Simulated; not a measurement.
# AuY2Si4Al6, r2SCAN: a self-consistent calculation at fixed positions

Program: an electronic-structure code (development build), plane waves with its own PAW datasets. The cell is a known structure type with other elements put in, then strained and with its atoms displaced. It was generated, and needn't be a real material.

## Input

Lengths are in Å, energies in eV and positions fractional. Keys for the starting density, mixing and convergence are left out.

```yaml
crystal:
  lattice:
    - [4.130779, 0.123578, 0.154932]
    - [-1.958368, 3.695585, 0.002112]
    - [-1.409905, 1.558273, 16.403029]
  atoms:
    - { symbol: Au, position: [0.995219, 0.963445, 0.003314] }
    - { symbol: "Y", position: [0.463075, 0.547823, 0.30321] }
    - { symbol: "Y", position: [0.559616, 0.443672, 0.695366] }
    - { symbol: Si, position: [0.09345, 0.850448, 0.412132] }
    - { symbol: Si, position: [0.855598, 0.130037, 0.599413] }
    - { symbol: Si, position: [0.736967, 0.251944, 0.211595] }
    - { symbol: Si, position: [0.273342, 0.744334, 0.799933] }
    - { symbol: Al, position: [0.669337, 0.328482, 0.054029] }
    - { symbol: Al, position: [0.347789, 0.69705, 0.949127] }
    - { symbol: Al, position: [0.020169, 0.906694, 0.155643] }
    - { symbol: Al, position: [0.928724, 0.998575, 0.842773] }
    - { symbol: Al, position: [0.844099, 0.219136, 0.440906] }
    - { symbol: Al, position: [0.181882, 0.82968, 0.549701] }
kpoints:
  mp_grid: { grid: [5, 5, 2], shift: [0.5, 0.5, 0.0] }
magnetization:
  spin_polarized: false
scf:
  occupations: { method: fermi_dirac, width: 0.0155 }
  lower_state_search: "off"
hamiltonian:
  pseudopotentials: { kind: paw }
  xc: r2scan
basis:
  ecutwfc: 500
```

## Result

- Free energy: -26685.3738 eV per cell, -2052.7211 eV per atom (its zero depends on the PAW datasets)
- Energy extrapolated to zero smearing: -26685.3722 eV per cell
- Valence electrons: 75
- k-points at the start of the run: 26
- Spin: not polarised

Electrons near each atom are the smooth valence density's integral over a sphere (radii in Å: Au 1.40, Y 1.40, Si 1.40, Al 1.40). The spheres may overlap, only waves up to 11 Å⁻¹ are summed, and the values aren't ionic charges.

| Atom | Electrons |
|---|---|
| Au 1 | 18.30 |
| Y 2 | 8.93 |
| Y 3 | 8.89 |
| Si 4 | 3.70 |
| Si 5 | 3.51 |
| Si 6 | 3.53 |
| Si 7 | 3.58 |
| Al 8 | 2.22 |
| Al 9 | 2.28 |
| Al 10 | 2.15 |
| Al 11 | 2.18 |
| Al 12 | 2.27 |
| Al 13 | 2.25 |

Long-wave Fourier components of the smooth valence density, as its integral over the cell times exp(-iG·r), in electrons:

| h k l | d, Å | Re | Im |
|---|---|---|---|
| 0 0 1 | 16.409 | 10.5 | -0.46 |
| 0 0 2 | 8.205 | 5.13 | -0.51 |
| 0 0 3 | 5.470 | 24.1 | -0.77 |
| 0 0 4 | 4.102 | 15.8 | -0.99 |
| 0 1 1 | 3.730 | 16.4 | 3.96 |
| 0 1 0 | 3.728 | 5.04 | 3.53 |
| 1 0 0 | 3.711 | 5.39 | 2.04 |
| 1 0 1 | 3.628 | 13.6 | -0.44 |
| 1 0 -1 | 3.611 | 15.3 | 0.36 |
| 0 1 2 | 3.552 | 16.3 | 2.87 |
| 0 1 -1 | 3.548 | 13.4 | 3.28 |
| 1 -1 0 | 3.513 | 18.8 | -3.84 |
| 1 -1 -1 | 3.507 | 6.13 | -1.21 |
| 1 0 2 | 3.395 | 27.8 | -0.99 |

This state isn't known to be the ground state.
